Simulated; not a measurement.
# TiNaS2, PBE: a self-consistent calculation at fixed positions

Program: an electronic-structure code (development build), plane waves with its own PAW datasets. The cell matches entry 1538532 of the Crystallography Open Database, at 0.974 times its volume per atom.

## Input

Lengths are in Å, energies in eV and positions fractional. Keys for the starting density, mixing and convergence are left out.

```yaml
crystal:
  lattice:
    - [1.719097, 2.977561, 0.0]
    - [-1.719097, 2.977561, 0.0]
    - [-1.719097, 0.992517, 6.799079]
  atoms:
    - { symbol: Ti, position: [0.0, 0.0, 0.0] }
    - { symbol: Na, position: [0.5, 0.0, 0.5] }
    - { symbol: S, position: [0.274, 0.452, 0.822] }
    - { symbol: S, position: [0.726, 0.548, 0.178] }
kpoints:
  mp_grid: { grid: [6, 6, 3], shift: [0.0, 0.0, 0.0] }
magnetization:
  spin_polarized: false
scf:
  occupations: { method: fermi_dirac }
  lower_state_search: "off"
hamiltonian:
  pseudopotentials: { kind: paw }
  xc: pbe
basis:
  ecutwfc: 420
```

## Result

- Free energy: -5794.7983 eV per cell, -1448.6996 eV per atom (its zero depends on the PAW datasets)
- Energy extrapolated to zero smearing: -5794.7550 eV per cell
- Valence electrons: 33
- k-points at the start of the run: 34
- Spin: not polarised

Electrons near each atom are the smooth valence density's integral over a sphere (radii in Å: Ti 1.40, Na 1.40, S 1.32). The spheres may overlap, only waves up to 11 Å⁻¹ are summed, and the values aren't ionic charges.

| Atom | Electrons |
|---|---|
| Ti 1 | 11.55 |
| Na 2 | 8.26 |
| S 3 | 5.62 |
| S 4 | 5.62 |

Long-wave Fourier components of the smooth valence density, as its integral over the cell times exp(-iG·r), in electrons:

| h k l | d, Å | Re | Im |
|---|---|---|---|
| 0 0 1 | 6.799 | 6.95 | 0.00 |
| 0 0 2 | 3.400 | 10.8 | 0.00 |
| 0 1 1 | 2.946 | -0.17 | 0.00 |
| 1 0 0 | 2.946 | -0.17 | 0.00 |
| 1 1 0 | 2.946 | -0.17 | 0.00 |
| 1 0 -1 | 2.858 | 8.85 | 0.00 |
| 0 1 0 | 2.858 | 8.85 | 0.00 |
| 1 1 1 | 2.858 | 8.85 | 0.00 |
| 0 1 2 | 2.571 | 15.8 | 0.00 |
| 1 0 1 | 2.571 | 15.8 | 0.00 |
| 1 1 -1 | 2.571 | 15.8 | 0.00 |
| 0 1 -1 | 2.405 | -2.26 | 0.00 |
| 1 0 -2 | 2.405 | -2.26 | 0.00 |
| 1 1 2 | 2.405 | -2.26 | 0.00 |

This state isn't known to be the ground state.
